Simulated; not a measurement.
# Sm2In6, PBE +U: a self-consistent calculation at fixed positions

Program: an electronic-structure code (development build), plane waves with its own PAW datasets. The cell matches entry 1539321 of the Crystallography Open Database, at 1.001 times its volume per atom.

## Input

Lengths are in Å, energies in eV and positions fractional. Keys for the starting density, mixing and convergence are left out.

```yaml
crystal:
  lattice:
    - [4.621776, 0.0, 0.0]
    - [0.0, 9.243552, 0.0]
    - [0.0, 0.0, 4.621776]
  atoms:
    - { symbol: Sm, position: [0.0, 0.0, 0.0], spin: 5.0 }
    - { symbol: Sm, position: [0.0, 0.5, 0.0], spin: 5.0 }
    - { symbol: In, position: [0.0, 0.25, 0.5], spin: 0.0 }
    - { symbol: In, position: [0.0, 0.75, 0.5], spin: 0.0 }
    - { symbol: In, position: [0.5, 0.0, 0.5], spin: 0.0 }
    - { symbol: In, position: [0.5, 0.5, 0.5], spin: 0.0 }
    - { symbol: In, position: [0.5, 0.25, 0.0], spin: 0.0 }
    - { symbol: In, position: [0.5, 0.75, 0.0], spin: 0.0 }
kpoints:
  mp_grid: { grid: [4, 2, 4], shift: [0.0, 0.0, 0.0] }
magnetization:
  spin_polarized: true
scf:
  occupations: { method: fermi_dirac }
  lower_state_search: full
hamiltonian:
  pseudopotentials: { kind: paw }
  xc: pbe
  hubbard:
    projectors: atomic
    sites: [{ species: Sm, l: f, u: 7.58, j: 0.87 }]
basis:
  ecutwfc: 420
```

## Result

- Free energy: -50077.7634 eV per cell, -6259.7204 eV per atom (its zero depends on the PAW datasets)
- Energy extrapolated to zero smearing: -50077.7136 eV per cell
- Valence electrons: 110
- k-points at the start of the run: 20 (the crystal's symmetry wasn't imposed)
- Spin: collinear
- Total spin moment of the cell: about 0.0 μB

Electrons near each atom are the smooth valence density's integral over a sphere (radii in Å: Sm 1.40, In 1.40). The spheres may overlap, only waves up to 11 Å⁻¹ are summed, and the values aren't ionic charges. The spin moments are the program's own, from other spheres that don't overlap.

| Atom | Electrons | Spin moment, μB |
|---|---|---|
| Sm 1 | 13.94 | -5.86 |
| Sm 2 | 13.94 | 5.86 |
| In 3 | 11.48 | 0.00 |
| In 4 | 11.48 | 0.00 |
| In 5 | 11.48 | -0.02 |
| In 6 | 11.48 | 0.02 |
| In 7 | 11.48 | 0.00 |
| In 8 | 11.48 | 0.00 |

Long-wave Fourier components of the smooth valence density, as its integral over the cell times exp(-iG·r), in electrons:

| h k l | d, Å | Re | Im |
|---|---|---|---|
| 0 0 1 | 4.622 | 3.98 | 0.00 |
| 0 2 0 | 4.622 | 3.98 | 0.00 |
| 1 0 0 | 4.622 | 3.98 | 0.00 |
| 0 2 1 | 3.268 | 2.72 | 0.00 |
| 0 2 -1 | 3.268 | 2.72 | 0.00 |
| 1 0 1 | 3.268 | 2.73 | 0.00 |
| 1 0 -1 | 3.268 | 2.74 | 0.00 |
| 1 2 0 | 3.268 | 2.72 | 0.00 |
| 1 -2 0 | 3.268 | 2.72 | 0.00 |
| 1 2 1 | 2.668 | 56.0 | 0.00 |
| 1 2 -1 | 2.668 | 56.0 | 0.00 |
| 1 -2 1 | 2.668 | 56.0 | 0.00 |
| 1 -2 -1 | 2.668 | 56.0 | 0.00 |
| 0 0 2 | 2.311 | 47.4 | 0.00 |

This state isn't known to be the ground state. An open f shell has many self-consistent states, and a run often ends in a higher one.
